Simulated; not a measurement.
# Rh2Sn2, RPBE: a self-consistent calculation at fixed positions

Program: an electronic-structure code (development build), plane waves with its own PAW datasets. The cell matches entry 9008915 of the Crystallography Open Database, at 1.041 times its volume per atom.

## Input

Lengths are in Å, energies in eV and positions fractional. Keys for the starting density, mixing and convergence are left out.

```yaml
crystal:
  lattice:
    - [4.39849808, 0.0, 0.0]
    - [-2.19924904, 3.80921082, 0.0]
    - [0.0, 0.0, 5.62987484]
  atoms:
    - { symbol: Rh, position: [0.0, 0.0, 0.0] }
    - { symbol: Rh, position: [0.0, 0.0, 0.5] }
    - { symbol: Sn, position: [0.33333, 0.66667, 0.25] }
    - { symbol: Sn, position: [0.66666, 0.33333, 0.75] }
kpoints:
  mp_grid: { grid: [5, 5, 3], shift: [0.0, 0.0, 0.5] }
magnetization:
  spin_polarized: false
scf:
  occupations: { method: fermi_dirac }
  lower_state_search: "off"
hamiltonian:
  pseudopotentials: { kind: paw }
  xc: rpbe
basis:
  ecutwfc: 420
```

## Result

- Free energy: -24887.2288 eV per cell, -6221.8072 eV per atom (its zero depends on the PAW datasets)
- Energy extrapolated to zero smearing: -24887.1846 eV per cell
- Valence electrons: 62
- k-points at the start of the run: 10
- Spin: not polarised

Electrons near each atom are the smooth valence density's integral over a sphere (radii in Å: Rh 1.40, Sn 1.40). The spheres may overlap, only waves up to 11 Å⁻¹ are summed, and the values aren't ionic charges.

| Atom | Electrons |
|---|---|
| Rh 1 | 16.08 |
| Rh 2 | 16.08 |
| Sn 3 | 12.10 |
| Sn 4 | 12.10 |

Long-wave Fourier components of the smooth valence density, as the integral over the cell of the density times exp(-iG·r), in electrons:

| h k l | d, Å | Re | Im |
|---|---|---|---|
| 0 1 0 | 3.809 | 15.6 | 0.00 |
| 1 0 0 | 3.809 | 15.6 | 0.00 |
| 1 -1 0 | 3.809 | 15.6 | 0.00 |
| 0 1 1 | 3.155 | 14.6 | 0.00 |
| 0 1 -1 | 3.155 | -14.6 | 0.00 |
| 1 0 1 | 3.155 | -14.6 | 0.00 |
| 1 0 -1 | 3.155 | 14.6 | 0.00 |
| 1 -1 1 | 3.155 | 14.6 | 0.00 |
| 1 -1 -1 | 3.155 | -14.6 | 0.00 |
| 0 0 2 | 2.815 | 4.79 | 0.00 |
| 0 1 2 | 2.264 | 22.0 | 0.00 |
| 0 1 -2 | 2.264 | 22.0 | 0.00 |
| 1 0 2 | 2.264 | 22.0 | 0.00 |
| 1 0 -2 | 2.264 | 22.0 | 0.00 |

This state isn't known to be the ground state.
